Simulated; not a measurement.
# Co4Al4Si4, PBE: a self-consistent calculation at fixed positions

Program: an electronic-structure code (development build), plane waves with its own PAW datasets. The cell is disordered. It was generated, and needn't be a real material.

## Input

Lengths are in Å, energies in eV and positions fractional. Keys for the starting density, mixing and convergence are left out.

```yaml
crystal:
  lattice:
    - [5.939303, -0.630824, 1.151197]
    - [-0.032671, 5.078865, 0.202867]
    - [-1.499461, 1.020266, 5.530093]
  atoms:
    - { symbol: Co, position: [0.259902, 0.335792, 0.602664] }
    - { symbol: Co, position: [0.828088, 0.475822, 0.239857] }
    - { symbol: Co, position: [0.579705, 0.120337, 0.499571] }
    - { symbol: Co, position: [0.850926, 0.061363, 0.051382] }
    - { symbol: Al, position: [0.439532, 0.930712, 0.016795] }
    - { symbol: Al, position: [0.580814, 0.409803, 0.885948] }
    - { symbol: Al, position: [0.200309, 0.018084, 0.314723] }
    - { symbol: Al, position: [0.915777, 0.901221, 0.680169] }
    - { symbol: Si, position: [0.886728, 0.376637, 0.669902] }
    - { symbol: Si, position: [0.400665, 0.461078, 0.213455] }
    - { symbol: Si, position: [0.106285, 0.569812, 0.95131] }
    - { symbol: Si, position: [0.610649, 0.657697, 0.491789] }
kpoints:
  mp_grid: { grid: [3, 4, 3], shift: [0.0, 0.0, 0.0] }
magnetization:
  spin_polarized: false
scf:
  occupations: { method: fermi_dirac }
  lower_state_search: "off"
hamiltonian:
  pseudopotentials: { kind: paw }
  xc: pbe
basis:
  ecutwfc: 420
```

## Result

- Free energy: -25194.5591 eV per cell, -2099.5466 eV per atom (its zero depends on the PAW datasets)
- Energy extrapolated to zero smearing: -25194.3989 eV per cell
- Valence electrons: 96
- k-points at the start of the run: 19
- Spin: not polarised

Electrons near each atom are the smooth valence density's integral over a sphere (radii in Å: Co 1.39, Al 1.40, Si 1.40). The spheres may overlap, only waves up to 11 Å⁻¹ are summed, and the values aren't ionic charges.

| Atom | Electrons |
|---|---|
| Co 1 | 16.76 |
| Co 2 | 16.73 |
| Co 3 | 16.92 |
| Co 4 | 16.63 |
| Al 5 | 2.27 |
| Al 6 | 2.66 |
| Al 7 | 2.25 |
| Al 8 | 2.44 |
| Si 9 | 4.00 |
| Si 10 | 4.00 |
| Si 11 | 3.60 |
| Si 12 | 3.87 |

Long-wave Fourier components of the smooth valence density, as its integral over the cell times exp(-iG·r), in electrons:

| h k l | d, Å | Re | Im |
|---|---|---|---|
| 1 0 0 | 6.036 | 0.56 | 17.9 |
| 0 0 1 | 5.670 | -11.3 | -9.65 |
| 0 1 0 | 4.946 | -2.47 | -29.9 |
| 1 0 -1 | 4.285 | 0.40 | 19.5 |
| 0 1 1 | 4.182 | 10.0 | 18.6 |
| 1 -1 0 | 3.997 | -5.27 | 5.00 |
| 1 0 1 | 3.996 | 41.9 | 6.69 |
| 1 1 0 | 3.675 | -7.55 | 13.9 |
| 1 -1 -1 | 3.656 | 13.4 | -1.82 |
| 0 1 -1 | 3.395 | 2.50 | 8.49 |
| 1 1 1 | 3.254 | 8.71 | -15.9 |
| 2 0 0 | 3.018 | -15.2 | 13.6 |
| 1 -1 1 | 2.980 | -5.59 | 20.8 |
| 1 1 -1 | 2.938 | 35.3 | -4.00 |

This state isn't known to be the ground state.
